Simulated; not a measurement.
# H4Pd4Al2O2Cl2, a composed functional: a self-consistent calculation at fixed positions

Program: an electronic-structure code (development build), plane waves with its own PAW datasets. The cell is a stack of two films. It was generated, and needn't be a real material.

## Input

Lengths are in Å, energies in eV and positions fractional. Keys for the starting density, mixing and convergence are left out.

```yaml
crystal:
  lattice:
    - [3.770027, -0.070282, -0.035721]
    - [-0.059277, 3.2246, -0.009751]
    - [-0.12563, -0.04066, 13.321272]
  atoms:
    - { symbol: H, position: [0.374719, 0.028443, 0.04007] }
    - { symbol: H, position: [0.878955, 0.519048, 0.144242] }
    - { symbol: H, position: [0.333207, 0.047237, 0.248936] }
    - { symbol: H, position: [0.8754, 0.576799, 0.347911] }
    - { symbol: Pd, position: [0.82454, 0.084348, 0.040394] }
    - { symbol: Pd, position: [0.38723, 0.551129, 0.142899] }
    - { symbol: Pd, position: [0.903216, 0.097631, 0.261933] }
    - { symbol: Pd, position: [0.374144, 0.564914, 0.352045] }
    - { symbol: Al, position: [0.239207, 0.376956, 0.747259] }
    - { symbol: Al, position: [0.720216, 0.825132, 0.662362] }
    - { symbol: O, position: [0.205633, 0.826868, 0.653662] }
    - { symbol: O, position: [0.751552, 0.368574, 0.734005] }
    - { symbol: Cl, position: [0.205073, 0.879295, 0.879051] }
    - { symbol: Cl, position: [0.674048, 0.339327, 0.520453] }
kpoints:
  mp_grid: { grid: [5, 6, 2], shift: [0.0, 0.5, 0.5] }
magnetization:
  spin_polarized: false
scf:
  occupations: { method: fermi_dirac }
  lower_state_search: "off"
hamiltonian:
  pseudopotentials: { kind: paw }
  xc:
    exchange: { pbe: { weight: 1.0, kappa: 0.665, mu: 0.2668 } }
    correlation: lyp
basis:
  ecutwfc: 420
```

## Result

- Free energy: -32476.3257 eV per cell, -2319.7376 eV per atom (its zero depends on the PAW datasets)
- Energy extrapolated to zero smearing: -32476.2838 eV per cell
- Valence electrons: 108
- k-points at the start of the run: 30
- Spin: not polarised

Electrons near each atom are the smooth valence density's integral over a sphere (radii in Å: H 0.66, Pd 1.40, Al 1.40, O 0.95, Cl 1.28). The spheres may overlap, only waves up to 11 Å⁻¹ are summed, and the values aren't ionic charges.

| Atom | Electrons |
|---|---|
| H 1 | 0.67 |
| H 2 | 0.64 |
| H 3 | 0.68 |
| H 4 | 0.66 |
| Pd 5 | 17.36 |
| Pd 6 | 17.40 |
| Pd 7 | 17.50 |
| Pd 8 | 17.36 |
| Al 9 | 3.15 |
| Al 10 | 3.57 |
| O 11 | 5.84 |
| O 12 | 5.94 |
| Cl 13 | 6.31 |
| Cl 14 | 6.30 |

Long-wave Fourier components of the smooth valence density, as its integral over the cell times exp(-iG·r), in electrons:

| h k l | d, Å | Re | Im |
|---|---|---|---|
| 0 0 1 | 13.319 | 9.87 | -31.3 |
| 0 0 2 | 6.660 | -14.9 | -10.0 |
| 0 0 3 | 4.440 | 14.9 | -6.58 |
| 1 0 0 | 3.768 | -1.88 | 1.11 |
| 1 0 -1 | 3.644 | 8.11 | 1.30 |
| 1 0 1 | 3.607 | 3.60 | 9.95 |
| 0 0 4 | 3.330 | -2.77 | -12.8 |
| 1 0 -2 | 3.306 | -9.89 | 7.25 |
| 1 0 2 | 3.253 | 3.34 | 7.73 |
| 0 1 0 | 3.223 | -2.71 | -4.26 |
| 0 1 -1 | 3.137 | 15.3 | -8.99 |
| 0 1 1 | 3.128 | 9.34 | 2.23 |
| 0 1 -2 | 2.909 | 8.54 | 0.16 |
| 1 0 -3 | 2.900 | 6.29 | -7.38 |

This state isn't known to be the ground state.
